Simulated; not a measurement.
# Tb3Mn3SiGa2, r2SCAN: a self-consistent calculation at fixed positions

Program: an electronic-structure code (development build), plane waves with its own PAW datasets. The cell is strained, with displaced atoms. It was generated, and needn't be a real material.

## Input

Lengths are in Å, energies in eV and positions fractional. Keys for the starting density, mixing and convergence are left out.

```yaml
crystal:
  lattice:
    - [6.924455, -0.026115, -0.09463]
    - [-3.484844, 6.245671, 0.023405]
    - [-0.057861, -0.016881, 4.336729]
  atoms:
    - { symbol: Tb, position: [0.5364, 0.993017, 0.533486] }
    - { symbol: Tb, position: [0.383981, 0.412581, 0.526886] }
    - { symbol: Tb, position: [0.987246, 0.560045, 0.515067] }
    - { symbol: Mn, position: [0.192399, 0.976505, 0.947583] }
    - { symbol: Mn, position: [0.756171, 0.716122, 0.988245] }
    - { symbol: Mn, position: [0.015085, 0.262922, 0.940809] }
    - { symbol: Si, position: [0.005059, 0.01971, 0.465659] }
    - { symbol: Ga, position: [0.281402, 0.640657, 0.94242] }
    - { symbol: Ga, position: [0.73402, 0.366092, 0.021937] }
kpoints:
  mp_grid: { grid: [3, 3, 4], shift: [0.5, 0.0, 0.0] }
magnetization:
  spin_polarized: false
scf:
  occupations: { method: fermi_dirac }
hamiltonian:
  pseudopotentials: { kind: paw }
  xc: r2scan
basis:
  ecutwfc: 500
```

## Result

- Free energy: -49781.6044 eV per cell, -5531.2894 eV per atom (its zero depends on the PAW datasets)
- Energy extrapolated to zero smearing: -49781.2782 eV per cell
- Valence electrons: 132
- k-points at the start of the run: 19
- Spin: not polarised

Electrons near each atom are the smooth valence density's integral over a sphere (radii in Å: Tb 1.40, Mn 1.40, Si 1.40, Ga 1.40). The spheres may overlap, only waves up to 11 Å⁻¹ are summed, and the values aren't ionic charges.

| Atom | Electrons |
|---|---|
| Tb 1 | 16.74 |
| Tb 2 | 16.84 |
| Tb 3 | 17.01 |
| Mn 4 | 14.27 |
| Mn 5 | 14.20 |
| Mn 6 | 14.46 |
| Si 7 | 3.21 |
| Ga 8 | 12.38 |
| Ga 9 | 12.35 |

Long-wave Fourier components of the smooth valence density, as its integral over the cell times exp(-iG·r), in electrons:

| h k l | d, Å | Re | Im |
|---|---|---|---|
| 0 1 0 | 6.232 | -15.9 | -0.12 |
| 1 -1 0 | 6.071 | -10.6 | -2.28 |
| 1 0 0 | 6.032 | 6.60 | -6.28 |
| 0 0 1 | 4.335 | 11.5 | 18.3 |
| 1 -2 0 | 3.574 | -10.2 | -3.78 |
| 0 1 -1 | 3.572 | 4.06 | 2.37 |
| 1 0 -1 | 3.567 | 10.8 | 4.10 |
| 1 -1 -1 | 3.562 | 15.2 | -1.39 |
| 1 1 0 | 3.551 | -10.8 | -6.13 |
| 0 1 1 | 3.546 | 3.15 | 4.65 |
| 1 -1 1 | 3.495 | 5.86 | -4.56 |
| 1 0 1 | 3.476 | 27.9 | 7.12 |
| 2 -1 0 | 3.461 | 5.40 | -8.12 |
| 0 2 0 | 3.116 | 14.2 | 3.81 |

This state isn't known to be the ground state.
